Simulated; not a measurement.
# O6Ti2Mn2, PBE +U: a self-consistent calculation at fixed positions

Program: an electronic-structure code (development build), plane waves with its own PAW datasets. The cell is a known structure type with other elements put in, at an estimated volume. It was generated, and needn't be a real material.

## Input

Lengths are in Å, energies in eV and positions fractional. Keys for the starting density, mixing and convergence are left out.

```yaml
crystal:
  lattice:
    - [2.37266, -4.574392, 0.0]
    - [0.0, 2.902521, -4.257923]
    - [3.223294, 4.574392, 0.0]
  atoms:
    - { symbol: O, position: [0.49, 0.72, 0.64], spin: 0.0 }
    - { symbol: O, position: [0.28, 0.13, 0.64], spin: 0.0 }
    - { symbol: O, position: [0.87, 0.51, 0.64], spin: 0.0 }
    - { symbol: O, position: [0.51, 0.28, 0.36], spin: 0.0 }
    - { symbol: O, position: [0.72, 0.87, 0.36], spin: 0.0 }
    - { symbol: O, position: [0.13, 0.49, 0.36], spin: 0.0 }
    - { symbol: Ti, position: [0.151, 0.849, 0.453], spin: 1.0 }
    - { symbol: Ti, position: [0.849, 0.151, 0.547], spin: -1.0 }
    - { symbol: Mn, position: [0.35, 0.65, 0.05], spin: 4.5 }
    - { symbol: Mn, position: [0.65, 0.35, 0.95], spin: -4.5 }
kpoints:
  mp_grid: { grid: [4, 4, 4], shift: [0.0, 0.0, 0.0] }
magnetization:
  spin_polarized: true
scf:
  occupations: { method: fermi_dirac }
hamiltonian:
  pseudopotentials: { kind: paw }
  xc: pbe
  hubbard:
    projectors: all-electron-ortho-atomic
    sites:
      - { species: Mn, l: d, u_eff: 1.76 }
      - { species: Ti, l: d, u_eff: 3.28 }
      - { species: O, l: p, u_eff: 0.0 }
    v: [{ species: [Mn, O], l: [d, p], v: 0.66, r_cut: 2.555 }]
basis:
  ecutwfc: 420
```

## Result

- Free energy: -16194.2038 eV per cell, -1619.4204 eV per atom (its zero depends on the PAW datasets)
- Energy extrapolated to zero smearing: -16194.2016 eV per cell
- Valence electrons: 90
- k-points at the start of the run: 36 (the crystal's symmetry wasn't imposed)
- Spin: collinear
- Total spin moment of the cell: about 0.0 μB

Electrons near each atom are the smooth valence density's integral over a sphere (radii in Å: O 0.95, Ti 1.40, Mn 1.40). The spheres may overlap, only waves up to 11 Å⁻¹ are summed, and the values aren't ionic charges. The spin moments are the program's own, from other spheres that don't overlap.

| Atom | Electrons | Spin moment, μB |
|---|---|---|
| O 1 | 5.74 | -0.01 |
| O 2 | 5.74 | -0.01 |
| O 3 | 5.74 | -0.01 |
| O 4 | 5.74 | 0.01 |
| O 5 | 5.74 | 0.01 |
| O 6 | 5.74 | 0.01 |
| Ti 7 | 12.19 | -0.04 |
| Ti 8 | 12.19 | 0.04 |
| Mn 9 | 14.08 | 3.95 |
| Mn 10 | 14.08 | -3.95 |

Long-wave Fourier components of the smooth valence density, as its integral over the cell times exp(-iG·r), in electrons:

| h k l | d, Å | Re | Im |
|---|---|---|---|
| 0 0 1 | 4.739 | -14.7 | 0.00 |
| 1 0 0 | 4.258 | -9.23 | 0.00 |
| 1 -1 -1 | 4.258 | -9.23 | 0.00 |
| 0 1 0 | 4.258 | -9.23 | 0.00 |
| 1 0 -1 | 3.780 | -12.0 | 0.00 |
| 1 -1 0 | 3.780 | -12.0 | 0.00 |
| 0 1 1 | 3.780 | -12.0 | 0.00 |
| 1 0 1 | 2.780 | -21.8 | 0.00 |
| 1 -1 -2 | 2.780 | -21.8 | 0.00 |
| 0 1 -1 | 2.780 | -21.8 | 0.00 |
| 2 -1 -1 | 2.577 | 20.7 | 0.00 |
| 1 1 0 | 2.577 | 20.7 | 0.00 |
| 1 -2 -1 | 2.577 | 20.7 | 0.00 |
| 1 0 -2 | 2.398 | 3.52 | 0.00 |

This state isn't known to be the ground state.
